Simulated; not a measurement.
# Sr4Bi4Zn2, r2SCAN: a self-consistent calculation at fixed positions

Program: an electronic-structure code (development build), plane waves with its own PAW datasets. The cell is a known structure type with other elements put in, then strained and with its atoms displaced. It was generated, and needn't be a real material.

## Input

Lengths are in Å, energies in eV and positions fractional. Keys for the starting density, mixing and convergence are left out.

```yaml
crystal:
  lattice:
    - [-0.045617, -0.085422, 7.024007]
    - [6.912475, -3.525604, 3.509822]
    - [7.150567, 3.903842, -3.602457]
  atoms:
    - { symbol: Sr, position: [0.351665, 0.038329, 0.690773] }
    - { symbol: Sr, position: [0.659345, 0.938914, 0.297621] }
    - { symbol: Sr, position: [0.209568, 0.662851, 0.061252] }
    - { symbol: Sr, position: [0.807687, 0.325374, 0.967385] }
    - { symbol: Bi, position: [0.305389, 0.795037, 0.430685] }
    - { symbol: Bi, position: [0.767051, 0.107438, 0.662506] }
    - { symbol: Bi, position: [0.20323, 0.376329, 0.82359] }
    - { symbol: Bi, position: [0.824614, 0.614141, 0.220839] }
    - { symbol: Zn, position: [0.229644, 0.497903, 0.484286] }
    - { symbol: Zn, position: [0.776484, 0.500158, 0.518128] }
kpoints:
  mp_grid: { grid: [4, 3, 3], shift: [0.0, 0.5, 0.0] }
magnetization:
  spin_polarized: false
scf:
  occupations: { method: fermi_dirac }
  lower_state_search: "off"
hamiltonian:
  pseudopotentials: { kind: paw }
  xc: r2scan
basis:
  ecutwfc: 500
```

## Result

- Free energy: -70522.1185 eV per cell, -7052.2119 eV per atom (its zero depends on the PAW datasets)
- Energy extrapolated to zero smearing: -70522.1151 eV per cell
- Valence electrons: 124
- k-points at the start of the run: 19
- Spin: not polarised

Electrons near each atom are the smooth valence density's integral over a sphere (radii in Å: Sr 1.40, Bi 1.40, Zn 1.40). The spheres may overlap, only waves up to 11 Å⁻¹ are summed, and the values aren't ionic charges.

| Atom | Electrons |
|---|---|
| Sr 1 | 7.98 |
| Sr 2 | 8.03 |
| Sr 3 | 7.97 |
| Sr 4 | 7.93 |
| Bi 5 | 12.99 |
| Bi 6 | 12.97 |
| Bi 7 | 13.05 |
| Bi 8 | 13.19 |
| Zn 9 | 11.42 |
| Zn 10 | 11.25 |

Long-wave Fourier components of the smooth valence density, as its integral over the cell times exp(-iG·r), in electrons:

| h k l | d, Å | Re | Im |
|---|---|---|---|
| 0 1 1 | 7.024 | 32.7 | -1.01 |
| 0 0 1 | 6.647 | -22.3 | 3.17 |
| 0 1 0 | 6.365 | -19.6 | 4.41 |
| 1 0 -1 | 6.312 | -1.50 | 1.16 |
| 1 1 0 | 6.251 | -8.86 | 2.34 |
| 1 1 -1 | 5.133 | 2.74 | -0.45 |
| 1 0 0 | 5.013 | 5.26 | -0.12 |
| 1 0 -2 | 4.238 | -17.7 | -11.1 |
| 1 1 1 | 4.135 | -9.07 | 6.89 |
| 1 2 0 | 4.057 | 18.3 | 5.55 |
| 0 1 2 | 4.045 | -24.2 | -2.45 |
| 1 -1 -1 | 4.029 | 19.0 | -2.94 |
| 1 -1 -2 | 3.918 | -5.61 | -2.41 |
| 1 2 1 | 3.874 | -18.2 | 0.79 |

This state isn't known to be the ground state.
